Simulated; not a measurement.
# As2Cu4, a composed functional: a self-consistent calculation at fixed positions

Program: an electronic-structure code (development build), plane waves with its own PAW datasets. The cell matches entry 1527863 of the Crystallography Open Database, at 1.003 times its volume per atom.

## Input

Lengths are in Å, energies in eV and positions fractional. Keys for the starting density, mixing and convergence are left out.

```yaml
crystal:
  lattice:
    - [3.79170835, 0.0, 0.0]
    - [0.0, 3.79170835, 0.0]
    - [0.0, 0.0, 5.94781706]
  atoms:
    - { symbol: As, position: [0.0, 0.5, 0.709] }
    - { symbol: As, position: [0.5, 0.0, 0.291] }
    - { symbol: Cu, position: [0.0, 0.0, 0.0] }
    - { symbol: Cu, position: [0.5, 0.5, 0.0] }
    - { symbol: Cu, position: [0.0, 0.5, 0.303] }
    - { symbol: Cu, position: [0.5, 0.0, 0.697] }
kpoints:
  mp_grid: { grid: [5, 5, 3], shift: [0.5, 0.5, 0.0] }
magnetization:
  spin_polarized: false
scf:
  occupations: { method: fermi_dirac }
  lower_state_search: "off"
hamiltonian:
  pseudopotentials: { kind: paw }
  xc: { exchange: rpbe, correlation: pbe }
basis:
  ecutwfc: 420
```

## Result

- Free energy: -36245.2401 eV per cell, -6040.8733 eV per atom (its zero depends on the PAW datasets)
- Energy extrapolated to zero smearing: -36245.2030 eV per cell
- Valence electrons: 106
- k-points at the start of the run: 12
- Spin: not polarised

Electrons near each atom are the smooth valence density's integral over a sphere (radii in Å: As 1.40, Cu 1.40). The spheres may overlap, only waves up to 11 Å⁻¹ are summed, and the values aren't ionic charges.

| Atom | Electrons |
|---|---|
| As 1 | 14.17 |
| As 2 | 14.17 |
| Cu 3 | 18.81 |
| Cu 4 | 18.81 |
| Cu 5 | 18.62 |
| Cu 6 | 18.62 |

Long-wave Fourier components of the smooth valence density, as its integral over the cell times exp(-iG·r), in electrons:

| h k l | d, Å | Re | Im |
|---|---|---|---|
| 0 0 1 | 5.948 | 16.9 | 0.00 |
| 0 1 1 | 3.197 | 0.00 | 8.10 |
| 0 1 -1 | 3.197 | 0.00 | -8.10 |
| 1 0 1 | 3.197 | 0.00 | -8.10 |
| 1 0 -1 | 3.197 | 0.00 | 8.10 |
| 0 0 2 | 2.974 | -11.1 | 0.00 |
| 1 1 0 | 2.681 | -18.5 | 0.00 |
| 1 -1 0 | 2.681 | -18.5 | 0.00 |
| 1 1 1 | 2.444 | 39.0 | 0.00 |
| 1 1 -1 | 2.444 | 39.0 | 0.00 |
| 1 -1 1 | 2.444 | 39.0 | 0.00 |
| 1 -1 -1 | 2.444 | 39.0 | 0.00 |
| 0 1 2 | 2.340 | 0.00 | -7.54 |
| 0 1 -2 | 2.340 | 0.00 | 7.54 |

This state isn't known to be the ground state.
